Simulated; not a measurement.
# Si4Ir4Ho4, PBE: a self-consistent calculation at fixed positions

Program: an electronic-structure code (development build), plane waves with its own PAW datasets. The cell is strained, with displaced atoms. It was generated, and needn't be a real material.

## Input

Lengths are in Å, energies in eV and positions fractional. Keys for the starting density, mixing and convergence are left out.

```yaml
crystal:
  lattice:
    - [6.729216, 0.134418, 0.092887]
    - [0.082856, 4.101419, 0.018683]
    - [0.102216, 0.033353, 7.518142]
  atoms:
    - { symbol: Si, position: [0.664307, 0.223764, 0.37844] }
    - { symbol: Si, position: [0.807317, 0.778093, 0.879117] }
    - { symbol: Si, position: [0.178163, 0.279431, 0.144671] }
    - { symbol: Si, position: [0.305057, 0.73416, 0.594897] }
    - { symbol: Ir, position: [0.336747, 0.219628, 0.447099] }
    - { symbol: Ir, position: [0.199911, 0.756699, 0.901814] }
    - { symbol: Ir, position: [0.839762, 0.226851, 0.056099] }
    - { symbol: Ir, position: [0.607009, 0.701791, 0.540812] }
    - { symbol: Ho, position: [0.979612, 0.234367, 0.676964] }
    - { symbol: Ho, position: [0.490153, 0.707681, 0.191901] }
    - { symbol: Ho, position: [0.465927, 0.21, 0.817405] }
    - { symbol: Ho, position: [0.002499, 0.700792, 0.288784] }
kpoints:
  mp_grid: { grid: [3, 5, 3], shift: [0.5, 0.5, 0.5] }
magnetization:
  spin_polarized: false
scf:
  occupations: { method: fermi_dirac }
  lower_state_search: "off"
hamiltonian:
  pseudopotentials: { kind: paw }
  xc: pbe
basis:
  ecutwfc: 420
```

## Result

- Free energy: -95559.5964 eV per cell, -7963.2997 eV per atom (its zero depends on the PAW datasets)
- Energy extrapolated to zero smearing: -95558.3150 eV per cell
- Valence electrons: 168
- k-points at the start of the run: 23
- Spin: not polarised

Electrons near each atom are the smooth valence density's integral over a sphere (radii in Å: Si 1.40, Ir 1.40, Ho 1.40). The spheres may overlap, only waves up to 11 Å⁻¹ are summed, and the values aren't ionic charges.

| Atom | Electrons |
|---|---|
| Si 1 | 4.07 |
| Si 2 | 3.65 |
| Si 3 | 3.85 |
| Si 4 | 4.76 |
| Ir 5 | 16.48 |
| Ir 6 | 16.12 |
| Ir 7 | 16.18 |
| Ir 8 | 16.47 |
| Ho 9 | 19.11 |
| Ho 10 | 19.21 |
| Ho 11 | 19.20 |
| Ho 12 | 19.27 |

Long-wave Fourier components of the smooth valence density, as its integral over the cell times exp(-iG·r), in electrons:

| h k l | d, Å | Re | Im |
|---|---|---|---|
| 0 0 1 | 7.516 | -1.51 | -0.12 |
| 1 0 0 | 6.723 | -6.85 | -8.38 |
| 1 0 1 | 5.080 | 11.0 | -0.04 |
| 1 0 -1 | 4.945 | 0.50 | 2.05 |
| 0 1 0 | 4.099 | -2.50 | -0.94 |
| 0 0 2 | 3.758 | -11.9 | 1.47 |
| 0 1 1 | 3.611 | 36.8 | 12.5 |
| 0 1 -1 | 3.586 | -29.1 | -10.2 |
| 1 1 0 | 3.564 | 3.69 | -8.42 |
| 1 -1 0 | 3.439 | -4.28 | 3.49 |
| 2 0 0 | 3.362 | 36.4 | 13.1 |
| 1 0 2 | 3.319 | 15.1 | -1.94 |
| 1 1 1 | 3.247 | 28.2 | 9.67 |
| 1 0 -2 | 3.243 | -30.9 | 9.73 |

This state isn't known to be the ground state.
